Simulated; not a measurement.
# Zn2Sc6, a composed functional: a self-consistent calculation at fixed positions

Program: an electronic-structure code (development build), plane waves with its own PAW datasets. The cell is a known structure type with other elements put in, at an estimated volume. It was generated, and needn't be a real material.

## Input

Lengths are in Å, energies in eV and positions fractional. Keys for the starting density, mixing and convergence are left out.

```yaml
crystal:
  lattice:
    - [3.488376, 0.0, 0.0]
    - [1.744188, -5.75934, 0.0]
    - [0.0, 0.0, -9.269774]
  atoms:
    - { symbol: Zn, position: [0.761, 0.478, 0.75] }
    - { symbol: Zn, position: [0.239, 0.522, 0.25] }
    - { symbol: Sc, position: [0.4307, 0.1386, 0.75] }
    - { symbol: Sc, position: [0.5693, 0.8614, 0.25] }
    - { symbol: Sc, position: [0.1373, 0.7254, 0.9419] }
    - { symbol: Sc, position: [0.8627, 0.2746, 0.4419] }
    - { symbol: Sc, position: [0.8627, 0.2746, 0.0581] }
    - { symbol: Sc, position: [0.1373, 0.7254, 0.5581] }
kpoints:
  mp_grid: { grid: [5, 3, 2], shift: [0.5, 0.5, 0.0] }
magnetization:
  spin_polarized: false
scf:
  occupations: { method: gaussian, width: 0.0165 }
  lower_state_search: "off"
hamiltonian:
  pseudopotentials: { kind: paw }
  xc:
    exchange: { pbe: { weight: 1.0, kappa: 0.522, mu: 0.125 } }
    correlation: lda
basis:
  ecutwfc: 420
```

## Result

- Free energy: -19388.1313 eV per cell, -2423.5164 eV per atom (its zero depends on the PAW datasets)
- Energy extrapolated to zero smearing: -19388.1300 eV per cell
- Valence electrons: 90
- k-points at the start of the run: 16
- Spin: not polarised

Electrons near each atom are the smooth valence density's integral over a sphere (radii in Å: Zn 1.40, Sc 1.40). The spheres may overlap, only waves up to 11 Å⁻¹ are summed, and the values aren't ionic charges.

| Atom | Electrons |
|---|---|
| Zn 1 | 11.48 |
| Zn 2 | 11.48 |
| Sc 3 | 9.48 |
| Sc 4 | 9.48 |
| Sc 5 | 9.41 |
| Sc 6 | 9.41 |
| Sc 7 | 9.41 |
| Sc 8 | 9.41 |

Long-wave Fourier components of the smooth valence density, as its integral over the cell times exp(-iG·r), in electrons:

| h k l | d, Å | Re | Im |
|---|---|---|---|
| 0 1 0 | 5.759 | -15.1 | 0.00 |
| 0 1 1 | 4.892 | 3.95 | 0.00 |
| 0 1 -1 | 4.892 | -3.95 | 0.00 |
| 0 0 2 | 4.635 | -12.3 | 0.00 |
| 0 1 2 | 3.611 | 5.85 | 0.00 |
| 0 1 -2 | 3.611 | 5.85 | 0.00 |
| 1 0 0 | 3.339 | 6.65 | 0.00 |
| 1 1 0 | 3.339 | 6.64 | 0.00 |
| 1 0 1 | 3.141 | -4.75 | 0.00 |
| 1 0 -1 | 3.141 | 4.75 | 0.00 |
| 1 1 1 | 3.141 | 4.74 | 0.00 |
| 1 1 -1 | 3.141 | -4.74 | 0.00 |
| 0 2 0 | 2.880 | -9.19 | 0.00 |
| 0 2 1 | 2.750 | 9.57 | 0.00 |

This state isn't known to be the ground state.
